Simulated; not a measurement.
# Ag2O2Ni, PBE with spin-orbit coupling: a self-consistent calculation at fixed positions

Program: an electronic-structure code (development build), plane waves with its own PAW datasets. The cell matches entry 1528977 of the Crystallography Open Database, at 1.000 times its volume per atom.

## Input

Lengths are in Å, energies in eV and positions fractional. Keys for the starting density, mixing and convergence are left out.

```yaml
crystal:
  lattice:
    - [1.4577126, 0.84161161, 8.03211697]
    - [-1.4577126, 0.84161161, 8.03211697]
    - [0.0, -1.68322323, 8.03211697]
  atoms:
    - { symbol: Ag, position: [0.2137, 0.2137, 0.2137] }
    - { symbol: Ag, position: [0.7863, 0.7863, 0.7863] }
    - { symbol: O, position: [0.3762, 0.3762, 0.3762] }
    - { symbol: O, position: [0.6238, 0.6238, 0.6238] }
    - { symbol: Ni, position: [0.0, 0.0, 0.0], spin: 2, spin_axis: [0.0, -0.20511, 0.97874] }
kpoints:
  mp_grid: { grid: [7, 7, 7], shift: [0.0, 0.0, 0.0] }
magnetization:
  noncollinear: true
  spin_orbit: true
scf:
  occupations: { method: fermi_dirac }
hamiltonian:
  pseudopotentials: { kind: paw_fr }
  xc: pbe
basis:
  ecutwfc: 420
```

## Result

- Free energy: -22157.7486 eV per cell, -4431.5497 eV per atom (its zero depends on the PAW datasets)
- Energy extrapolated to zero smearing: -22157.7054 eV per cell
- Valence electrons: 68
- k-points at the start of the run: 100
- Spin: spinor wavefunctions
- Total spin moment of the cell: about (0.0, -0.2, 0.7) μB

Electrons near each atom are the smooth valence density's integral over a sphere (radii in Å: Ag 1.40, O 0.95, Ni 1.38). The spheres may overlap, only waves up to 11 Å⁻¹ are summed, and the values aren't ionic charges. The spin moments are the program's own, under a smooth weight round each atom that overlaps its neighbours', so an atom can show some of a neighbour's spin and they needn't add up to the total.

| Atom | Electrons | Spin moment (x, y, z), μB |
|---|---|---|
| Ag 1 | 18.05 | 0.00, 0.00, 0.00 |
| Ag 2 | 18.05 | 0.00, 0.00, 0.00 |
| O 3 | 5.60 | 0.00, -0.03, 0.11 |
| O 4 | 5.60 | 0.00, -0.03, 0.11 |
| Ni 5 | 18.28 | 0.00, -0.15, 0.57 |

Long-wave Fourier components of the smooth valence density, as its integral over the cell times exp(-iG·r), in electrons:

| h k l | d, Å | Re | Im |
|---|---|---|---|
| 1 1 1 | 8.032 | 2.56 | 0.00 |
| 2 2 2 | 4.016 | 8.73 | 0.00 |
| 3 3 3 | 2.677 | 26.9 | 0.00 |
| 0 0 1 | 2.511 | 11.7 | 0.00 |
| 0 1 0 | 2.511 | 11.7 | 0.00 |
| 1 0 0 | 2.511 | 11.7 | 0.00 |
| 1 1 0 | 2.471 | -6.96 | 0.00 |
| 0 1 1 | 2.471 | -6.96 | 0.00 |
| 1 0 1 | 2.471 | -6.96 | 0.00 |
| 1 1 2 | 2.329 | 16.8 | 0.00 |
| 1 2 1 | 2.329 | 16.8 | 0.00 |
| 2 1 1 | 2.329 | 16.8 | 0.00 |
| 2 2 1 | 2.236 | 34.0 | 0.00 |
| 1 2 2 | 2.236 | 34.0 | 0.00 |

This state isn't known to be the ground state.
